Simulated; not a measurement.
# RhCs2Cl6, PBEsol +U: a self-consistent calculation at fixed positions

Program: an electronic-structure code (development build), plane waves with its own PAW datasets. The cell is a known structure type with other elements put in, at an estimated volume. It was generated, and needn't be a real material.

## Input

Lengths are in Å, energies in eV and positions fractional. Keys for the starting density, mixing and convergence are left out.

```yaml
crystal:
  lattice:
    - [0.0, 5.30863493, 5.30863493]
    - [5.30863493, 0.0, 5.30863493]
    - [5.30863493, 5.30863493, 0.0]
  atoms:
    - { symbol: Rh, position: [0.0, 0.0, 0.0], spin: 5.0 }
    - { symbol: Cs, position: [0.25, 0.25, 0.25] }
    - { symbol: Cs, position: [0.75, 0.75, 0.75] }
    - { symbol: Cl, position: [0.784099879, 0.215900121, 0.215900121] }
    - { symbol: Cl, position: [0.215900121, 0.784099879, 0.784099879] }
    - { symbol: Cl, position: [0.215900121, 0.784099879, 0.215900121] }
    - { symbol: Cl, position: [0.784099879, 0.215900121, 0.784099879] }
    - { symbol: Cl, position: [0.215900121, 0.215900121, 0.784099879] }
    - { symbol: Cl, position: [0.784099879, 0.784099879, 0.215900121] }
kpoints:
  mp_grid: { grid: [3, 3, 3], shift: [0.0, 0.0, 0.0] }
magnetization:
  spin_polarized: true
scf:
  occupations: { method: fermi_dirac }
hamiltonian:
  pseudopotentials: { kind: paw }
  xc: pbesol
  hubbard:
    projectors: all-electron-ortho-atomic
    sites: [{ species: Rh, l: d, u_eff: 3.5 }]
basis:
  ecutwfc: 420
```

## Result

- Free energy: -23884.0048 eV per cell, -2653.7783 eV per atom (its zero depends on the PAW datasets)
- Energy extrapolated to zero smearing: -23883.9797 eV per cell
- Valence electrons: 77
- k-points at the start of the run: 14 (the crystal's symmetry wasn't imposed)
- Spin: collinear
- Total spin moment of the cell: about 1.0 μB

Electrons near each atom are the smooth valence density's integral over a sphere (radii in Å: Rh 1.40, Cs 1.40, Cl 1.28). The spheres may overlap, only waves up to 11 Å⁻¹ are summed, and the values aren't ionic charges. The spin moments are the program's own, from other spheres that don't overlap.

| Atom | Electrons | Spin moment, μB |
|---|---|---|
| Rh 1 | 16.53 | 0.56 |
| Cs 2 | 6.67 | 0.00 |
| Cs 3 | 6.67 | 0.00 |
| Cl 4 | 6.21 | 0.03 |
| Cl 5 | 6.21 | 0.03 |
| Cl 6 | 6.21 | 0.03 |
| Cl 7 | 6.21 | 0.03 |
| Cl 8 | 6.21 | 0.03 |
| Cl 9 | 6.21 | 0.03 |

Eigenvalues of the Hubbard occupation matrices (spin up; spin down):

- Rh 1 4d: 0.58 0.58 0.99 0.99 0.99; 0.45 0.56 0.56 0.99 0.99

Long-wave Fourier components of the smooth valence density, as the integral over the cell of the density times exp(-iG·r), in electrons:

| h k l | d, Å | Re | Im |
|---|---|---|---|
| 0 0 1 | 6.130 | 22.5 | 0.00 |
| 0 1 0 | 6.130 | 22.5 | 0.00 |
| 1 0 0 | 6.130 | 22.5 | 0.00 |
| 1 1 1 | 6.130 | 22.5 | 0.00 |
| 0 1 1 | 5.309 | 14.5 | 0.00 |
| 1 0 1 | 5.309 | 14.5 | 0.00 |
| 1 1 0 | 5.309 | 14.5 | 0.00 |
| 1 2 1 | 3.754 | 13.4 | 0.00 |
| 2 1 1 | 3.754 | 13.4 | 0.00 |
| 0 1 -1 | 3.754 | 13.4 | 0.00 |
| 1 0 -1 | 3.754 | 13.4 | 0.00 |
| 1 1 2 | 3.754 | 13.4 | 0.00 |
| 1 -1 0 | 3.754 | 13.4 | 0.00 |
| 0 1 2 | 3.201 | 9.65 | 0.00 |

This state isn't known to be the ground state.
